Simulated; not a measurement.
# Ga10Mn4, r2SCAN: a self-consistent calculation at fixed positions

Program: an electronic-structure code (development build), plane waves with its own PAW datasets. The cell is disordered. It was generated, and needn't be a real material.

## Input

Lengths are in Å, energies in eV and positions fractional. Keys for the starting density, mixing and convergence are left out.

```yaml
crystal:
  lattice:
    - [5.507377, 0.590292, 0.626308]
    - [0.099613, 6.330806, -0.354306]
    - [0.401132, -1.225117, 6.838998]
  atoms:
    - { symbol: Ga, position: [0.494213, 0.896862, 0.24036] }
    - { symbol: Ga, position: [0.105702, 0.729315, 0.256416] }
    - { symbol: Ga, position: [0.095539, 0.750587, 0.902577] }
    - { symbol: Ga, position: [0.773265, 0.1769, 0.285128] }
    - { symbol: Ga, position: [0.609551, 0.066691, 0.958819] }
    - { symbol: Ga, position: [0.682149, 0.655685, 0.842463] }
    - { symbol: Ga, position: [0.383945, 0.390728, 0.787658] }
    - { symbol: Ga, position: [0.815875, 0.556271, 0.465724] }
    - { symbol: Ga, position: [0.151748, 0.192182, 0.442363] }
    - { symbol: Ga, position: [0.283559, 0.564537, 0.511855] }
    - { symbol: Mn, position: [0.428372, 0.965664, 0.630009] }
    - { symbol: Mn, position: [0.080841, 0.177596, 0.962384] }
    - { symbol: Mn, position: [0.536987, 0.475702, 0.144164] }
    - { symbol: Mn, position: [0.938, 0.933079, 0.63234] }
kpoints:
  mp_grid: { grid: [4, 3, 3], shift: [0.5, 0.0, 0.5] }
magnetization:
  spin_polarized: false
scf:
  occupations: { method: fermi_dirac }
  lower_state_search: "off"
hamiltonian:
  pseudopotentials: { kind: paw }
  xc: r2scan
basis:
  ecutwfc: 500
```

## Result

- Free energy: -53509.5079 eV per cell, -3822.1077 eV per atom (its zero depends on the PAW datasets)
- Energy extrapolated to zero smearing: -53509.2282 eV per cell
- Valence electrons: 190
- k-points at the start of the run: 18
- Spin: not polarised

Electrons near each atom are the smooth valence density's integral over a sphere (radii in Å: Ga 1.40, Mn 1.40). The spheres may overlap, only waves up to 11 Å⁻¹ are summed, and the values aren't ionic charges.

| Atom | Electrons |
|---|---|
| Ga 1 | 12.28 |
| Ga 2 | 12.21 |
| Ga 3 | 12.20 |
| Ga 4 | 12.23 |
| Ga 5 | 12.32 |
| Ga 6 | 12.18 |
| Ga 7 | 12.22 |
| Ga 8 | 12.18 |
| Ga 9 | 12.15 |
| Ga 10 | 12.29 |
| Mn 11 | 14.35 |
| Mn 12 | 14.20 |
| Mn 13 | 14.43 |
| Mn 14 | 14.45 |

Long-wave Fourier components of the smooth valence density, as its integral over the cell times exp(-iG·r), in electrons:

| h k l | d, Å | Re | Im |
|---|---|---|---|
| 0 0 1 | 6.661 | -3.22 | 2.81 |
| 0 1 0 | 6.097 | 8.80 | 9.29 |
| 1 0 0 | 5.446 | -5.59 | -6.71 |
| 0 1 -1 | 5.194 | 7.75 | -12.5 |
| 1 0 1 | 4.649 | -3.48 | 10.4 |
| 1 1 0 | 4.416 | 8.13 | 5.73 |
| 0 1 1 | 4.022 | -3.96 | 0.22 |
| 1 0 -1 | 3.885 | -18.2 | 6.99 |
| 1 -1 0 | 3.781 | 8.92 | -0.97 |
| 1 -1 1 | 3.776 | 9.49 | 24.4 |
| 1 1 -1 | 3.741 | 17.2 | 19.4 |
| 1 1 1 | 3.622 | 0.39 | -7.75 |
| 0 0 2 | 3.331 | 2.31 | 11.9 |
| 0 1 -2 | 3.292 | -9.65 | -2.90 |

This state isn't known to be the ground state.
